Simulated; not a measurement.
# Ge7Fe, r2SCAN: a self-consistent calculation at fixed positions

Program: an electronic-structure code (development build), plane waves with its own PAW datasets. The cell is a known structure type with other elements put in, then strained and with its atoms displaced. It was generated, and needn't be a real material.

## Input

Lengths are in Å, energies in eV and positions fractional. Keys for the starting density, mixing and convergence are left out.

```yaml
crystal:
  lattice:
    - [5.708784, -0.09575, -0.027052]
    - [-2.937314, 4.900602, 0.039136]
    - [-2.906095, 1.691755, 5.129533]
  atoms:
    - { symbol: Ge, position: [0.424328, 0.986263, 0.247919] }
    - { symbol: Ge, position: [0.015949, 0.189929, 0.248491] }
    - { symbol: Ge, position: [0.81021, 0.572374, 0.253557] }
    - { symbol: Ge, position: [0.56052, 0.999076, 0.759116] }
    - { symbol: Ge, position: [0.992574, 0.81967, 0.761291] }
    - { symbol: Ge, position: [0.199184, 0.417664, 0.754865] }
    - { symbol: Fe, position: [0.500157, 0.506534, 0.499762] }
    - { symbol: Ge, position: [0.00993, 0.017742, 0.009146] }
kpoints:
  mp_grid: { grid: [4, 4, 4], shift: [0.5, 0.0, 0.5] }
magnetization:
  spin_polarized: false
scf:
  occupations: { method: fermi_dirac }
  lower_state_search: "off"
hamiltonian:
  pseudopotentials: { kind: paw }
  xc: r2scan
basis:
  ecutwfc: 500
```

## Result

- Free energy: -34595.7819 eV per cell, -4324.4727 eV per atom (its zero depends on the PAW datasets)
- Energy extrapolated to zero smearing: -34595.6835 eV per cell
- Valence electrons: 114
- k-points at the start of the run: 32
- Spin: not polarised

Electrons near each atom are the smooth valence density's integral over a sphere (radii in Å: Ge 1.40, Fe 1.40). The spheres may overlap, only waves up to 11 Å⁻¹ are summed, and the values aren't ionic charges.

| Atom | Electrons |
|---|---|
| Ge 1 | 13.05 |
| Ge 2 | 13.10 |
| Ge 3 | 12.96 |
| Ge 4 | 12.93 |
| Ge 5 | 12.95 |
| Ge 6 | 13.15 |
| Fe 7 | 15.57 |
| Ge 8 | 14.64 |

Long-wave Fourier components of the smooth valence density, as its integral over the cell times exp(-iG·r), in electrons:

| h k l | d, Å | Re | Im |
|---|---|---|---|
| 0 0 1 | 5.107 | -0.20 | -0.77 |
| 1 -1 -1 | 4.766 | 8.88 | -0.59 |
| 1 0 0 | 4.618 | 7.90 | -2.60 |
| 0 1 0 | 4.611 | 9.71 | -0.60 |
| 1 -1 0 | 4.158 | 17.2 | 0.92 |
| 0 1 1 | 4.117 | 16.3 | -1.11 |
| 1 0 -1 | 4.101 | 14.6 | 0.58 |
| 1 -1 -2 | 3.059 | 26.9 | 2.23 |
| 1 0 1 | 3.001 | 30.0 | -2.36 |
| 0 1 -1 | 2.991 | 29.9 | -1.52 |
| 1 -2 -1 | 2.855 | -4.12 | 2.86 |
| 2 -1 -1 | 2.853 | -4.11 | -0.46 |
| 1 1 0 | 2.773 | -3.90 | -3.98 |
| 0 1 2 | 2.603 | -11.8 | -1.22 |

This state isn't known to be the ground state.
